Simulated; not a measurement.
# TePd3, PBEsol: a self-consistent calculation at fixed positions

Program: an electronic-structure code (development build), plane waves with its own PAW datasets. The cell is a known structure type with other elements put in, then strained and with its atoms displaced. It was generated, and needn't be a real material.

## Input

Lengths are in Å, energies in eV and positions fractional. Keys for the starting density, mixing and convergence are left out.

```yaml
crystal:
  lattice:
    - [4.280567, 0.028026, 0.024686]
    - [0.028026, 4.300459, 0.023401]
    - [0.024686, 0.023401, 4.282506]
  atoms:
    - { symbol: Te, position: [0.982323, 0.029193, 0.03916] }
    - { symbol: Pd, position: [0.017816, 0.50429, 0.524726] }
    - { symbol: Pd, position: [0.423152, 0.992134, 0.48758] }
    - { symbol: Pd, position: [0.474194, 0.469224, 0.994134] }
kpoints:
  mp_grid: { grid: [4, 4, 4], shift: [0.0, 0.5, 0.0] }
magnetization:
  spin_polarized: false
scf:
  occupations: { method: fermi_dirac, width: 0.0717 }
  lower_state_search: "off"
hamiltonian:
  pseudopotentials: { kind: paw }
  xc: pbesol
basis:
  ecutwfc: 420
```

## Result

- Free energy: -27621.2077 eV per cell, -6905.3019 eV per atom (its zero depends on the PAW datasets)
- Energy extrapolated to zero smearing: -27621.1621 eV per cell
- Valence electrons: 70
- k-points at the start of the run: 32
- Spin: not polarised

Electrons near each atom are the smooth valence density's integral over a sphere (radii in Å: Te 1.40, Pd 1.40). The spheres may overlap, only waves up to 11 Å⁻¹ are summed, and the values aren't ionic charges.

| Atom | Electrons |
|---|---|
| Te 1 | 13.95 |
| Pd 2 | 17.12 |
| Pd 3 | 17.14 |
| Pd 4 | 17.10 |

Long-wave Fourier components of the smooth valence density, as its integral over the cell times exp(-iG·r), in electrons:

| h k l | d, Å | Re | Im |
|---|---|---|---|
| 0 1 0 | 4.300 | -2.49 | -3.86 |
| 0 0 1 | 4.282 | -2.69 | -1.27 |
| 1 0 0 | 4.280 | -0.86 | -9.32 |
| 1 1 0 | 3.053 | -1.35 | -0.92 |
| 0 1 1 | 3.051 | -2.98 | -10.3 |
| 1 0 1 | 3.045 | -3.60 | 5.83 |
| 0 1 -1 | 3.018 | -2.30 | 0.60 |
| 1 -1 0 | 3.014 | -1.60 | -1.60 |
| 1 0 -1 | 3.010 | -3.77 | 5.90 |
| 1 1 1 | 2.505 | 34.0 | 4.17 |
| 1 1 -1 | 2.468 | 35.2 | 8.81 |
| 1 -1 1 | 2.465 | 35.2 | 2.88 |
| 1 -1 -1 | 2.464 | 35.0 | 7.33 |
| 0 2 0 | 2.150 | 30.1 | 1.14 |

This state isn't known to be the ground state.
